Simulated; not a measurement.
# Sr10H10B6Ir8Zn2, PBE: a self-consistent calculation at fixed positions

Program: an electronic-structure code (development build), plane waves with its own PAW datasets. The cell is a stack of two films. It was generated, and needn't be a real material.

## Input

Lengths are in Å, energies in eV and positions fractional. Keys for the starting density, mixing and convergence are left out.

```yaml
crystal:
  lattice:
    - [3.146636, -0.000721, -0.003454]
    - [-0.86761, -2.92391, 0.010373]
    - [-0.058417, -0.171471, 53.056268]
  atoms:
    - { symbol: Sr, position: [0.453151, 0.875705, 0.046175] }
    - { symbol: Sr, position: [0.786402, 0.549861, 0.107957] }
    - { symbol: Sr, position: [0.121929, 0.211666, 0.165316] }
    - { symbol: Sr, position: [0.459283, 0.89633, 0.227101] }
    - { symbol: Sr, position: [0.771148, 0.523328, 0.288126] }
    - { symbol: Sr, position: [0.117434, 0.214737, 0.347531] }
    - { symbol: Sr, position: [0.468266, 0.88157, 0.408348] }
    - { symbol: Sr, position: [0.768378, 0.562344, 0.46866] }
    - { symbol: Sr, position: [0.123862, 0.230985, 0.529117] }
    - { symbol: Sr, position: [0.452394, 0.875604, 0.590186] }
    - { symbol: H, position: [0.801029, 0.543956, 0.01587] }
    - { symbol: H, position: [0.133222, 0.216964, 0.075424] }
    - { symbol: H, position: [0.453276, 0.880989, 0.136168] }
    - { symbol: H, position: [0.79621, 0.550288, 0.19708] }
    - { symbol: H, position: [0.107902, 0.193545, 0.256875] }
    - { symbol: H, position: [0.462697, 0.87624, 0.317165] }
    - { symbol: H, position: [0.782926, 0.548471, 0.377246] }
    - { symbol: H, position: [0.120079, 0.205133, 0.439144] }
    - { symbol: H, position: [0.43715, 0.879151, 0.500186] }
    - { symbol: H, position: [0.797806, 0.563398, 0.560073] }
    - { symbol: B, position: [0.476394, 0.273626, 0.717836] }
    - { symbol: B, position: [0.482495, 0.243859, 0.622978] }
    - { symbol: Ir, position: [0.437129, 0.283073, 0.78759] }
    - { symbol: Ir, position: [0.464353, 0.239467, 0.936934] }
    - { symbol: B, position: [0.475119, 0.760637, 0.761606] }
    - { symbol: B, position: [0.481523, 0.774342, 0.963933] }
    - { symbol: Ir, position: [0.963147, 0.249796, 0.979024] }
    - { symbol: Ir, position: [0.962904, 0.238984, 0.746176] }
    - { symbol: Ir, position: [0.977403, 0.759283, 0.638839] }
    - { symbol: Ir, position: [0.964818, 0.748288, 0.702752] }
    - { symbol: Zn, position: [0.979858, 0.252797, 0.862374] }
    - { symbol: Ir, position: [0.458564, 0.738722, 0.830113] }
    - { symbol: Ir, position: [0.470467, 0.74168, 0.893238] }
    - { symbol: B, position: [0.944901, 0.255542, 0.908983] }
    - { symbol: B, position: [0.978598, 0.280913, 0.816381] }
    - { symbol: Zn, position: [0.496757, 0.284976, 0.670716] }
kpoints:
  mp_grid: { grid: [6, 6, 1], shift: [0.0, 0.5, 0.0] }
magnetization:
  spin_polarized: false
scf:
  occupations: { method: fermi_dirac }
  lower_state_search: "off"
hamiltonian:
  pseudopotentials: { kind: paw }
  xc: pbe
basis:
  ecutwfc: 420
```

## Result

- Free energy: -138645.3617 eV per cell, -3851.2600 eV per atom (its zero depends on the PAW datasets)
- Energy extrapolated to zero smearing: -138645.0120 eV per cell
- Valence electrons: 288
- k-points at the start of the run: 18
- Spin: not polarised

Electrons near each atom are the smooth valence density's integral over a sphere (radii in Å: Sr 1.40, H 0.66, B 1.15, Ir 1.40, Zn 1.40). The spheres may overlap, only waves up to 11 Å⁻¹ are summed, and the values aren't ionic charges.

| Atom | Electrons |
|---|---|
| Sr 1 | 8.26 |
| Sr 2 | 8.33 |
| Sr 3 | 8.32 |
| Sr 4 | 8.31 |
| Sr 5 | 8.32 |
| Sr 6 | 8.31 |
| Sr 7 | 8.31 |
| Sr 8 | 8.31 |
| Sr 9 | 8.32 |
| Sr 10 | 8.61 |
| H 11 | 0.60 |
| H 12 | 0.66 |
| H 13 | 0.68 |
| H 14 | 0.66 |
| H 15 | 0.66 |
| H 16 | 0.67 |
| H 17 | 0.67 |
| H 18 | 0.66 |
| H 19 | 0.67 |
| H 20 | 0.67 |
| B 21 | 3.35 |
| B 22 | 3.27 |
| Ir 23 | 16.47 |
| Ir 24 | 16.37 |
| B 25 | 3.55 |
| B 26 | 3.48 |
| Ir 27 | 16.10 |
| Ir 28 | 16.55 |
| Ir 29 | 16.28 |
| Ir 30 | 16.34 |
| Zn 31 | 11.75 |
| Ir 32 | 16.42 |
| Ir 33 | 16.32 |
| B 34 | 3.32 |
| B 35 | 3.47 |
| Zn 36 | 11.71 |

Long-wave Fourier components of the smooth valence density, as its integral over the cell times exp(-iG·r), in electrons:

| h k l | d, Å | Re | Im |
|---|---|---|---|
| 0 0 1 | 53.055 | 26.0 | 79.1 |
| 0 0 2 | 26.528 | -25.9 | 19.1 |
| 0 0 3 | 17.685 | 9.10 | 6.70 |
| 0 0 4 | 13.264 | -7.17 | 21.8 |
| 0 0 5 | 10.611 | -6.98 | 1.24 |
| 0 0 6 | 8.843 | 4.70 | 11.8 |
| 0 0 7 | 7.579 | -7.41 | 8.01 |
| 0 0 8 | 6.632 | 2.15 | 2.12 |
| 0 0 9 | 5.895 | -2.48 | 11.3 |
| 0 0 10 | 5.306 | -7.22 | 1.49 |
| 0 0 11 | 4.823 | -1.48 | 7.28 |
| 0 0 12 | 4.421 | -8.71 | 9.39 |
| 0 0 13 | 4.081 | -3.75 | 5.34 |
| 0 0 14 | 3.790 | -8.89 | 10.1 |

This state isn't known to be the ground state.
